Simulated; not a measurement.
# Yb2P2, PBE +U: a self-consistent calculation at fixed positions

Program: an electronic-structure code (development build), plane waves with its own PAW datasets. The cell matches entry 1539819 of the Crystallography Open Database, at 0.992 times its volume per atom.

## Input

Lengths are in Å, energies in eV and positions fractional. Keys for the starting density, mixing and convergence are left out.

```yaml
crystal:
  lattice:
    - [2.7678718, 2.7678718, 5.53574359]
    - [5.53574359, 2.7678718, 2.7678718]
    - [2.7678718, 5.53574359, 2.7678718]
  atoms:
    - { symbol: Yb, position: [0.25, 0.25, 0.25], spin: 1.0 }
    - { symbol: Yb, position: [0.75, 0.75, 0.75], spin: 1.0 }
    - { symbol: P, position: [0.0, 0.0, 0.0], spin: 0.0 }
    - { symbol: P, position: [0.5, 0.5, 0.5], spin: 0.0 }
kpoints:
  mp_grid: { grid: [5, 5, 5], shift: [0.0, 0.0, 0.0] }
magnetization:
  spin_polarized: true
scf:
  occupations: { method: cold, width: 0.0152 }
hamiltonian:
  pseudopotentials: { kind: paw }
  xc: pbe
  hubbard:
    projectors: all-electron-ortho-atomic
    sites: [{ species: Yb, l: f, u: 2.94, j: 0.47 }]
basis:
  ecutwfc: 420
```

## Result

- Free energy: -29105.1057 eV per cell, -7276.2764 eV per atom (its zero depends on the PAW datasets)
- Energy extrapolated to zero smearing: -29105.1057 eV per cell
- Valence electrons: 58
- k-points at the start of the run: 63 (the crystal's symmetry wasn't imposed)
- Spin: collinear
- Total spin moment of the cell: about 0.4 μB

Electrons near each atom are the smooth valence density's integral over a sphere (radii in Å: Yb 1.40, P 1.39). The spheres may overlap, only waves up to 11 Å⁻¹ are summed, and the values aren't ionic charges. The spin moments are the program's own, from other spheres that don't overlap.

| Atom | Electrons | Spin moment, μB |
|---|---|---|
| Yb 1 | 22.10 | 0.47 |
| Yb 2 | 22.16 | -0.10 |
| P 3 | 4.61 | 0.00 |
| P 4 | 4.61 | 0.00 |

Long-wave Fourier components of the smooth valence density, as its integral over the cell times exp(-iG·r), in electrons:

| h k l | d, Å | Re | Im |
|---|---|---|---|
| 1 1 1 | 6.392 | 0.00 | -0.03 |
| 0 0 1 | 3.338 | 0.00 | 0.05 |
| 0 1 0 | 3.338 | 0.00 | 0.05 |
| 1 0 0 | 3.338 | 0.00 | 0.05 |
| 2 2 2 | 3.196 | -29.8 | 0.00 |
| 0 1 1 | 3.196 | -29.8 | 0.00 |
| 1 1 0 | 3.196 | -29.8 | 0.00 |
| 1 0 1 | 3.196 | -29.8 | 0.00 |
| 1 2 1 | 2.768 | 34.2 | 0.00 |
| 2 1 1 | 2.768 | 34.2 | 0.00 |
| 1 1 2 | 2.768 | 34.2 | 0.00 |
| 1 2 2 | 2.540 | 0.00 | 0.05 |
| 2 1 2 | 2.540 | 0.00 | 0.05 |
| 2 2 1 | 2.540 | 0.00 | 0.05 |

This state isn't known to be the ground state.
